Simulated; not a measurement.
# Te4La3Li5, r2SCAN: a self-consistent calculation at fixed positions

Program: an electronic-structure code (development build), plane waves with its own PAW datasets. The cell is a crystal's, with a point defect. It was generated, and needn't be a real material.

## Input

Lengths are in Å, energies in eV and positions fractional. Keys for the starting density, mixing and convergence are left out.

```yaml
crystal:
  lattice:
    - [7.665147, -0.114489, -0.156391]
    - [-0.068397, 4.716747, -0.168959]
    - [-0.169848, -0.307152, 8.597993]
  atoms:
    - { symbol: Te, position: [0.25204, 0.241731, 0.891493] }
    - { symbol: Te, position: [0.270528, 0.764948, 0.380568] }
    - { symbol: Te, position: [0.745643, 0.272745, 0.582317] }
    - { symbol: Te, position: [0.756003, 0.758556, 0.1114] }
    - { symbol: La, position: [0.023797, 0.275297, 0.199505] }
    - { symbol: La, position: [0.477922, 0.723457, 0.694407] }
    - { symbol: Li, position: [0.516046, 0.272069, 0.306883] }
    - { symbol: La, position: [0.973787, 0.759399, 0.813521] }
    - { symbol: Li, position: [0.16167, 0.225156, 0.581729] }
    - { symbol: Li, position: [0.348499, 0.751946, 0.09657] }
    - { symbol: Li, position: [0.678037, 0.232182, 0.929087] }
    - { symbol: Li, position: [0.849951, 0.790656, 0.445197] }
kpoints:
  mp_grid: { grid: [3, 4, 2], shift: [0.5, 0.5, 0.0] }
magnetization:
  spin_polarized: false
scf:
  occupations: { method: fermi_dirac, width: 0.1207 }
  lower_state_search: "off"
hamiltonian:
  pseudopotentials: { kind: paw }
  xc: r2scan
basis:
  ecutwfc: 500
```

## Result

- Free energy: -47810.7976 eV per cell, -3984.2331 eV per atom (its zero depends on the PAW datasets)
- Energy extrapolated to zero smearing: -47810.6084 eV per cell
- Valence electrons: 112
- k-points at the start of the run: 12
- Spin: not polarised

Electrons near each atom are the smooth valence density's integral over a sphere (radii in Å: Te 1.40, La 1.40, Li 1.40). The spheres may overlap, only waves up to 11 Å⁻¹ are summed, and the values aren't ionic charges.

| Atom | Electrons |
|---|---|
| Te 1 | 14.22 |
| Te 2 | 14.23 |
| Te 3 | 14.22 |
| Te 4 | 14.22 |
| La 5 | 8.25 |
| La 6 | 8.26 |
| Li 7 | 2.40 |
| La 8 | 8.28 |
| Li 9 | 2.63 |
| Li 10 | 2.67 |
| Li 11 | 2.59 |
| Li 12 | 2.65 |

Long-wave Fourier components of the smooth valence density, as its integral over the cell times exp(-iG·r), in electrons:

| h k l | d, Å | Re | Im |
|---|---|---|---|
| 0 0 1 | 8.576 | 1.41 | 3.18 |
| 1 0 0 | 7.658 | 4.79 | -0.66 |
| 1 0 -1 | 5.834 | 6.62 | 3.03 |
| 1 0 1 | 5.597 | 6.30 | -5.60 |
| 0 1 0 | 4.706 | -0.20 | 4.81 |
| 0 0 2 | 4.288 | 0.41 | -1.18 |
| 0 1 -1 | 4.258 | -12.4 | 1.28 |
| 1 -1 0 | 4.067 | 1.83 | 2.54 |
| 0 1 1 | 4.005 | 15.2 | -0.65 |
| 1 1 0 | 3.954 | 0.12 | -6.41 |
| 2 0 0 | 3.829 | -30.5 | 5.18 |
| 1 0 -2 | 3.810 | -37.7 | 4.59 |
| 1 -1 1 | 3.734 | 33.9 | 3.39 |
| 1 1 -1 | 3.709 | -27.2 | 4.80 |

This state isn't known to be the ground state.
